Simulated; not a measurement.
# Th2Mg4, a composed functional +U: a self-consistent calculation at fixed positions

Program: an electronic-structure code (development build), plane waves with its own PAW datasets. The cell matches entry 2310956 of the Crystallography Open Database, at 1.022 times its volume per atom.

## Input

Lengths are in Å, energies in eV and positions fractional. Keys for the starting density, mixing and convergence are left out.

```yaml
crystal:
  lattice:
    - [0.0, 4.3164, 4.3164]
    - [4.3164, 0.0, 4.3164]
    - [4.3164, 4.3164, 0.0]
  atoms:
    - { symbol: Th, position: [0.0, 0.0, 0.0] }
    - { symbol: Th, position: [0.25, 0.25, 0.25] }
    - { symbol: Mg, position: [0.625, 0.625, 0.625] }
    - { symbol: Mg, position: [0.125, 0.625, 0.625] }
    - { symbol: Mg, position: [0.625, 0.625, 0.125] }
    - { symbol: Mg, position: [0.625, 0.125, 0.625] }
kpoints:
  mp_grid: { grid: [4, 4, 4], shift: [0.0, 0.0, 0.0] }
magnetization:
  spin_polarized: false
scf:
  occupations: { method: fermi_dirac, width: 0.06 }
  lower_state_search: "off"
hamiltonian:
  pseudopotentials: { kind: paw }
  xc: { exchange: { pbe: 0.29, rpw86: 0.71 }, correlation: lda }
  hubbard:
    projectors: all-electron-ortho-atomic
    sites: [{ species: Th, l: f, u_eff: 5.44 }]
basis:
  ecutwfc: 420
```

## Result

- Free energy: -34588.4130 eV per cell, -5764.7355 eV per atom (its zero depends on the PAW datasets)
- Energy extrapolated to zero smearing: -34588.3895 eV per cell
- Valence electrons: 64
- k-points at the start of the run: 8
- Spin: not polarised

Electrons near each atom are the smooth valence density's integral over a sphere (radii in Å: Th 1.40, Mg 1.40). The spheres may overlap, only waves up to 11 Å⁻¹ are summed, and the values aren't ionic charges.

| Atom | Electrons |
|---|---|
| Th 1 | 8.46 |
| Th 2 | 8.46 |
| Mg 3 | 8.99 |
| Mg 4 | 8.99 |
| Mg 5 | 8.99 |
| Mg 6 | 8.99 |

Eigenvalues of the Hubbard occupation matrices (for one spin):

- Th 1 5f: 0.01 0.01 0.01 0.01 0.01 0.01 0.01
- Th 2 5f: 0.01 0.01 0.01 0.01 0.01 0.01 0.01

Long-wave Fourier components of the smooth valence density, as its integral over the cell times exp(-iG·r), in electrons:

| h k l | d, Å | Re | Im |
|---|---|---|---|
| 0 0 1 | 4.984 | -4.52 | 4.52 |
| 0 1 0 | 4.984 | -4.52 | 4.52 |
| 1 0 0 | 4.984 | -4.52 | 4.52 |
| 1 1 1 | 4.984 | -4.52 | -4.52 |
| 0 1 -1 | 3.052 | 7.58 | 0.00 |
| 1 0 -1 | 3.052 | 7.58 | 0.00 |
| 1 1 2 | 3.052 | 7.58 | 0.00 |
| 1 2 1 | 3.052 | 7.58 | 0.00 |
| 1 -1 0 | 3.052 | 7.58 | 0.00 |
| 2 1 1 | 3.052 | 7.58 | 0.00 |
| 0 1 2 | 2.603 | 12.1 | 12.1 |
| 0 2 1 | 2.603 | 12.1 | 12.1 |
| 1 0 2 | 2.603 | 12.1 | 12.1 |
| 1 1 -1 | 2.603 | 12.1 | -12.1 |

This state isn't known to be the ground state.
